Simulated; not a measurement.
# Ga12Eu2, PBEsol: a self-consistent calculation at fixed positions

Program: an electronic-structure code (development build), plane waves with its own PAW datasets. The cell is a known structure type with other elements put in, at an estimated volume. It was generated, and needn't be a real material.

## Input

Lengths are in Å, energies in eV and positions fractional. Keys for the starting density, mixing and convergence are left out.

```yaml
crystal:
  lattice:
    - [5.963945, 0.0, 0.0]
    - [0.0, 5.963945, 0.0]
    - [0.0, 0.0, 7.57051]
  atoms:
    - { symbol: Ga, position: [0.0, 0.0, 0.161] }
    - { symbol: Ga, position: [0.0, 0.0, 0.839] }
    - { symbol: Ga, position: [0.5, 0.5, 0.839] }
    - { symbol: Ga, position: [0.5, 0.5, 0.161] }
    - { symbol: Ga, position: [0.6859, 0.1859, 0.348] }
    - { symbol: Ga, position: [0.8141, 0.6859, 0.348] }
    - { symbol: Ga, position: [0.3141, 0.8141, 0.348] }
    - { symbol: Ga, position: [0.1859, 0.3141, 0.348] }
    - { symbol: Ga, position: [0.6859, 0.8141, 0.652] }
    - { symbol: Ga, position: [0.8141, 0.3141, 0.652] }
    - { symbol: Ga, position: [0.3141, 0.1859, 0.652] }
    - { symbol: Ga, position: [0.1859, 0.6859, 0.652] }
    - { symbol: Eu, position: [0.0, 0.5, 0.0] }
    - { symbol: Eu, position: [0.5, 0.0, 0.0] }
kpoints:
  mp_grid: { grid: [3, 3, 3], shift: [0.0, 0.0, 0.0] }
magnetization:
  spin_polarized: false
scf:
  occupations: { method: fermi_dirac }
  lower_state_search: "off"
hamiltonian:
  pseudopotentials: { kind: paw }
  xc: pbesol
basis:
  ecutwfc: 420
```

## Result

- Free energy: -62239.4372 eV per cell, -4445.6741 eV per atom (its zero depends on the PAW datasets)
- Energy extrapolated to zero smearing: -62238.5505 eV per cell
- Valence electrons: 190
- k-points at the start of the run: 6
- Spin: not polarised

Electrons near each atom are the smooth valence density's integral over a sphere (radii in Å: Ga 1.40, Eu 1.40). The spheres may overlap, only waves up to 11 Å⁻¹ are summed, and the values aren't ionic charges.

| Atom | Electrons |
|---|---|
| Ga 1 | 12.30 |
| Ga 2 | 12.30 |
| Ga 3 | 12.30 |
| Ga 4 | 12.30 |
| Ga 5 | 12.08 |
| Ga 6 | 12.08 |
| Ga 7 | 12.08 |
| Ga 8 | 12.08 |
| Ga 9 | 12.08 |
| Ga 10 | 12.08 |
| Ga 11 | 12.08 |
| Ga 12 | 12.08 |
| Eu 13 | 14.84 |
| Eu 14 | 14.84 |

Long-wave Fourier components of the smooth valence density, as its integral over the cell times exp(-iG·r), in electrons:

| h k l | d, Å | Re | Im |
|---|---|---|---|
| 0 0 1 | 7.571 | 0.20 | 0.00 |
| 1 1 0 | 4.217 | 4.83 | 0.00 |
| 1 -1 0 | 4.217 | 4.83 | 0.00 |
| 0 0 2 | 3.785 | -21.8 | 0.00 |
| 1 1 1 | 3.684 | 5.87 | 0.00 |
| 1 1 -1 | 3.684 | 5.87 | 0.00 |
| 1 -1 1 | 3.684 | 5.87 | 0.00 |
| 1 -1 -1 | 3.684 | 5.87 | 0.00 |
| 0 2 0 | 2.982 | 5.13 | 0.00 |
| 2 0 0 | 2.982 | 5.13 | 0.00 |
| 1 1 2 | 2.817 | -29.7 | 0.00 |
| 1 1 -2 | 2.817 | -29.7 | 0.00 |
| 1 -1 2 | 2.817 | -29.7 | 0.00 |
| 1 -1 -2 | 2.817 | -29.7 | 0.00 |

This state isn't known to be the ground state.
